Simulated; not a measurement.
# Zr2Ir4, PBE with spin-orbit coupling: a self-consistent calculation at fixed positions

Program: an electronic-structure code (development build), plane waves with its own PAW datasets. The cell is a known structure type with other elements put in, at an estimated volume. It was generated, and needn't be a real material.

## Input

Lengths are in Å, energies in eV and positions fractional. Keys for the starting density, mixing and convergence are left out.

```yaml
crystal:
  lattice:
    - [0.0, 3.589444, 3.589444]
    - [3.589444, 0.0, 3.589444]
    - [3.589444, 3.589444, 0.0]
  atoms:
    - { symbol: Zr, position: [0.0, 0.0, 0.0] }
    - { symbol: Zr, position: [0.25, 0.25, 0.25] }
    - { symbol: Ir, position: [0.625, 0.625, 0.625] }
    - { symbol: Ir, position: [0.125, 0.625, 0.625] }
    - { symbol: Ir, position: [0.625, 0.625, 0.125] }
    - { symbol: Ir, position: [0.625, 0.125, 0.625] }
kpoints:
  mp_grid: { grid: [4, 4, 4], shift: [0.0, 0.0, 0.0] }
magnetization:
  noncollinear: true
  spin_orbit: true
scf:
  occupations: { method: fermi_dirac }
hamiltonian:
  pseudopotentials: { kind: paw_fr }
  xc: pbe
basis:
  ecutwfc: 420
```

## Result

- Free energy: -56241.5064 eV per cell, -9373.5844 eV per atom (its zero depends on the PAW datasets)
- Energy extrapolated to zero smearing: -56241.4167 eV per cell
- Valence electrons: 92
- k-points at the start of the run: 8
- Spin: spinor wavefunctions, with every site's spin moment under 0.01 μB

Electrons near each atom are the smooth valence density's integral over a sphere (radii in Å: Zr 1.40, Ir 1.40). The spheres may overlap, only waves up to 11 Å⁻¹ are summed, and the values aren't ionic charges.

| Atom | Electrons |
|---|---|
| Zr 1 | 10.18 |
| Zr 2 | 10.18 |
| Ir 3 | 16.54 |
| Ir 4 | 16.54 |
| Ir 5 | 16.54 |
| Ir 6 | 16.54 |

Long-wave Fourier components of the smooth valence density, as its integral over the cell times exp(-iG·r), in electrons:

| h k l | d, Å | Re | Im |
|---|---|---|---|
| 0 1 0 | 4.145 | -9.89 | 9.89 |
| 1 0 0 | 4.145 | -9.89 | 9.89 |
| 1 1 1 | 4.145 | -9.89 | -9.89 |
| 0 0 1 | 4.145 | -9.89 | 9.89 |
| 1 1 2 | 2.538 | 9.36 | 0.00 |
| 1 2 1 | 2.538 | 9.36 | 0.00 |
| 1 -1 0 | 2.538 | 9.36 | 0.00 |
| 2 1 1 | 2.538 | 9.36 | 0.00 |
| 0 1 -1 | 2.538 | 9.36 | 0.00 |
| 1 0 -1 | 2.538 | 9.36 | 0.00 |
| 0 1 2 | 2.164 | 12.9 | 12.9 |
| 0 2 1 | 2.164 | 12.9 | 12.9 |
| 1 0 2 | 2.164 | 12.9 | 12.9 |
| 1 2 2 | 2.164 | 12.9 | -12.9 |

This state isn't known to be the ground state.
